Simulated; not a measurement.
# As2Bi4Se8Cl2, r2SCAN: a self-consistent calculation at fixed positions

Program: an electronic-structure code (development build), plane waves with its own PAW datasets. The cell is a known structure type with other elements put in, then strained and with its atoms displaced. It was generated, and needn't be a real material.

## Input

Lengths are in Å, energies in eV and positions fractional. Keys for the starting density, mixing and convergence are left out.

```yaml
crystal:
  lattice:
    - [-0.066007, 4.041105, -0.038249]
    - [10.213907, -2.187673, 0.06235]
    - [-4.743436, 2.195182, -10.114657]
  atoms:
    - { symbol: As, position: [0.853366, 0.116211, 0.436143] }
    - { symbol: As, position: [0.134825, 0.882386, 0.551748] }
    - { symbol: Bi, position: [0.22151, 0.29673, 0.898957] }
    - { symbol: Bi, position: [0.79714, 0.717646, 0.124977] }
    - { symbol: Bi, position: [0.527135, 0.338911, 0.243702] }
    - { symbol: Bi, position: [0.457486, 0.679101, 0.758695] }
    - { symbol: Se, position: [0.28092, 0.90973, 0.332322] }
    - { symbol: Se, position: [0.679818, 0.078186, 0.631506] }
    - { symbol: Se, position: [0.587614, 0.154982, 0.971086] }
    - { symbol: Se, position: [0.391327, 0.830459, 0.011026] }
    - { symbol: Se, position: [0.178427, 0.501901, 0.146213] }
    - { symbol: Se, position: [0.803509, 0.479337, 0.851445] }
    - { symbol: Se, position: [0.97479, 0.140184, 0.216832] }
    - { symbol: Se, position: [0.030745, 0.866547, 0.789247] }
    - { symbol: Cl, position: [0.394365, 0.335947, 0.543694] }
    - { symbol: Cl, position: [0.638957, 0.665068, 0.442674] }
kpoints:
  mp_grid: { grid: [5, 2, 2], shift: [0.5, 0.5, 0.5] }
magnetization:
  spin_polarized: false
scf:
  occupations: { method: gaussian, width: 0.2568 }
  lower_state_search: "off"
hamiltonian:
  pseudopotentials: { kind: paw }
  xc: r2scan
basis:
  ecutwfc: 500
```

## Result

- Free energy: -105369.5157 eV per cell, -6585.5947 eV per atom (its zero depends on the PAW datasets)
- Energy extrapolated to zero smearing: -105369.4706 eV per cell
- Valence electrons: 232
- k-points at the start of the run: 10
- Spin: not polarised

Electrons near each atom are the smooth valence density's integral over a sphere (radii in Å: As 1.40, Bi 1.40, Se 1.40, Cl 1.28). The spheres may overlap, only waves up to 11 Å⁻¹ are summed, and the values aren't ionic charges.

| Atom | Electrons |
|---|---|
| As 1 | 13.77 |
| As 2 | 13.67 |
| Bi 3 | 12.74 |
| Bi 4 | 12.63 |
| Bi 5 | 12.66 |
| Bi 6 | 12.77 |
| Se 7 | 15.00 |
| Se 8 | 15.04 |
| Se 9 | 15.01 |
| Se 10 | 15.07 |
| Se 11 | 15.07 |
| Se 12 | 14.98 |
| Se 13 | 15.06 |
| Se 14 | 15.03 |
| Cl 15 | 6.13 |
| Cl 16 | 6.16 |

Long-wave Fourier components of the smooth valence density, as its integral over the cell times exp(-iG·r), in electrons:

| h k l | d, Å | Re | Im |
|---|---|---|---|
| 0 0 1 | 10.074 | 21.1 | -3.46 |
| 0 1 0 | 9.206 | 26.1 | 0.62 |
| 0 1 -1 | 8.958 | -17.3 | -0.59 |
| 0 1 1 | 5.694 | -43.7 | 0.31 |
| 0 1 -2 | 5.519 | 6.83 | -4.88 |
| 0 2 -1 | 5.085 | -10.9 | 3.62 |
| 0 0 2 | 5.037 | -5.65 | 4.02 |
| 0 2 0 | 4.603 | -9.90 | 6.25 |
| 0 2 -2 | 4.479 | 5.24 | -1.47 |
| 1 -1 1 | 3.972 | 1.07 | -3.79 |
| 1 0 0 | 3.908 | -0.67 | -2.16 |
| 1 -1 0 | 3.810 | -9.59 | -2.58 |
| 1 0 1 | 3.804 | -18.6 | -10.2 |
| 0 1 2 | 3.791 | 24.9 | -2.89 |

This state isn't known to be the ground state.
